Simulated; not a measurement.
# ClCe4Au4, PBE: a self-consistent calculation at fixed positions

Program: an electronic-structure code (development build), plane waves with its own PAW datasets. The system is an isolated atom, molecule or cluster in a periodic box.

## Input

Lengths are in Å, energies in eV and positions fractional. Keys for the starting density, mixing and convergence are left out.

```yaml
crystal:
  lattice:
    - [18.495178, 0.0, 0.0]
    - [0.0, 18.495178, 0.0]
    - [0.0, 0.0, 18.495178]
  atoms:
    - { symbol: Cl, position: [0.5, 0.5, 0.5] }
    - { symbol: Ce, position: [0.5, 0.5, 0.669323744] }
    - { symbol: Au, position: [0.5, 0.610925354, 0.734369839] }
    - { symbol: Ce, position: [0.5, 0.721850707, 0.669323744] }
    - { symbol: Au, position: [0.389074646, 0.5, 0.734369839] }
    - { symbol: Au, position: [0.610925354, 0.5, 0.734369839] }
    - { symbol: Ce, position: [0.721850707, 0.5, 0.669323744] }
    - { symbol: Au, position: [0.610925354, 0.721850707, 0.734369839] }
    - { symbol: Ce, position: [0.278149293, 0.5, 0.669323744] }
kpoints:
  mp_grid: { grid: [1, 1, 1], shift: [0.0, 0.0, 0.0] }
magnetization:
  spin_polarized: false
scf:
  occupations: { method: fermi_dirac }
  lower_state_search: "off"
hamiltonian:
  pseudopotentials: { kind: paw }
  xc: pbe
basis:
  ecutwfc: 420
```

## Result

- Free energy: -79964.1234 eV per cell, -8884.9026 eV per atom (its zero depends on the PAW datasets)
- Energy extrapolated to zero smearing: -79963.2211 eV per cell
- Valence electrons: 131
- k-points at the start of the run: 1
- Spin: not polarised

Electrons near each atom are the smooth valence density's integral over a sphere (radii in Å: Cl 1.28, Ce 1.40, Au 1.40). The spheres may overlap, only waves up to 11 Å⁻¹ are summed, and the values aren't ionic charges.

| Atom | Electrons |
|---|---|
| Cl 1 | 6.12 |
| Ce 2 | 10.06 |
| Au 3 | 18.32 |
| Ce 4 | 9.83 |
| Au 5 | 18.28 |
| Au 6 | 18.28 |
| Ce 7 | 9.53 |
| Au 8 | 17.94 |
| Ce 9 | 9.53 |

Long-wave Fourier components of the smooth valence density, as its integral over the cell times exp(-iG·r), in electrons:

| h k l | d, Å | Re | Im |
|---|---|---|---|
| 0 0 1 | 18.495 | -36.6 | 115 |
| 0 1 0 | 18.495 | -99.1 | 41.9 |
| 1 0 0 | 18.495 | -96.4 | 12.1 |
| 0 1 1 | 13.078 | -10.2 | -93.4 |
| 0 1 -1 | 13.078 | 69.1 | 77.0 |
| 1 0 1 | 13.078 | 13.7 | -85.1 |
| 1 0 -1 | 13.078 | 37.6 | 82.7 |
| 1 1 0 | 13.078 | 57.7 | -38.8 |
| 1 -1 0 | 13.078 | 81.3 | 34.8 |
| 1 1 1 | 10.678 | 18.5 | 55.1 |
| 1 1 -1 | 10.678 | -54.9 | -39.6 |
| 1 -1 1 | 10.678 | -53.2 | 63.1 |
| 1 -1 -1 | 10.678 | 12.2 | -77.9 |
| 0 0 2 | 9.248 | -86.3 | -49.2 |

This state isn't known to be the ground state.
